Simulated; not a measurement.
# ZnSnF6, r2SCAN: a self-consistent calculation at fixed positions

Program: an electronic-structure code (development build), plane waves with its own PAW datasets. The cell is a known structure type with other elements put in, then strained and with its atoms displaced. It was generated, and needn't be a real material.

## Input

Lengths are in Å, energies in eV and positions fractional. Keys for the starting density, mixing and convergence are left out.

```yaml
crystal:
  lattice:
    - [2.562066, 4.459234, -0.006412]
    - [-2.556722, 4.456148, 0.001568]
    - [-2.565576, 1.481872, 4.573322]
  atoms:
    - { symbol: Zn, position: [0.012554, 0.984731, 0.999988] }
    - { symbol: Sn, position: [0.498435, 0.998008, 0.502612] }
    - { symbol: F, position: [0.229111, 0.861858, 0.759774] }
    - { symbol: F, position: [0.888183, 0.50293, 0.746004] }
    - { symbol: F, position: [0.612874, 0.149733, 0.750276] }
    - { symbol: F, position: [0.755446, 0.15139, 0.228831] }
    - { symbol: F, position: [0.093483, 0.519167, 0.249736] }
    - { symbol: F, position: [0.388478, 0.849943, 0.24869] }
kpoints:
  mp_grid: { grid: [4, 5, 4], shift: [0.5, 0.0, 0.5] }
magnetization:
  spin_polarized: false
scf:
  occupations: { method: fermi_dirac }
  lower_state_search: "off"
hamiltonian:
  pseudopotentials: { kind: paw }
  xc: r2scan
basis:
  ecutwfc: 500
```

## Result

- Free energy: -14226.2476 eV per cell, -1778.2809 eV per atom (its zero depends on the PAW datasets)
- Energy extrapolated to zero smearing: -14226.2476 eV per cell
- Valence electrons: 68
- k-points at the start of the run: 40
- Spin: not polarised

Electrons near each atom are the smooth valence density's integral over a sphere (radii in Å: Zn 1.40, Sn 1.40, F 0.96). The spheres may overlap, only waves up to 11 Å⁻¹ are summed, and the values aren't ionic charges.

| Atom | Electrons |
|---|---|
| Zn 1 | 12.05 |
| Sn 2 | 12.28 |
| F 3 | 6.76 |
| F 4 | 6.76 |
| F 5 | 6.74 |
| F 6 | 6.73 |
| F 7 | 6.75 |
| F 8 | 6.75 |

Long-wave Fourier components of the smooth valence density, as the integral over the cell of the density times exp(-iG·r), in electrons:

| h k l | d, Å | Re | Im |
|---|---|---|---|
| 0 0 1 | 4.570 | 0.71 | 0.19 |
| 1 1 0 | 4.241 | 1.56 | 0.14 |
| 0 1 1 | 4.224 | 1.53 | 1.00 |
| 1 0 0 | 4.221 | 1.18 | -0.16 |
| 1 1 1 | 3.735 | 21.7 | 0.54 |
| 1 0 -1 | 3.733 | 21.3 | -0.38 |
| 0 1 0 | 3.721 | 20.8 | 1.52 |
| 1 1 -1 | 2.719 | 14.3 | 0.67 |
| 0 1 2 | 2.715 | 11.7 | -0.10 |
| 1 0 1 | 2.709 | 12.5 | -0.26 |
| 2 1 0 | 2.571 | 0.72 | -0.58 |
| 1 2 1 | 2.569 | 0.34 | 1.47 |
| 1 -1 -1 | 2.559 | -0.65 | -2.27 |
| 1 0 -2 | 2.337 | -2.11 | -1.10 |

This state isn't known to be the ground state.
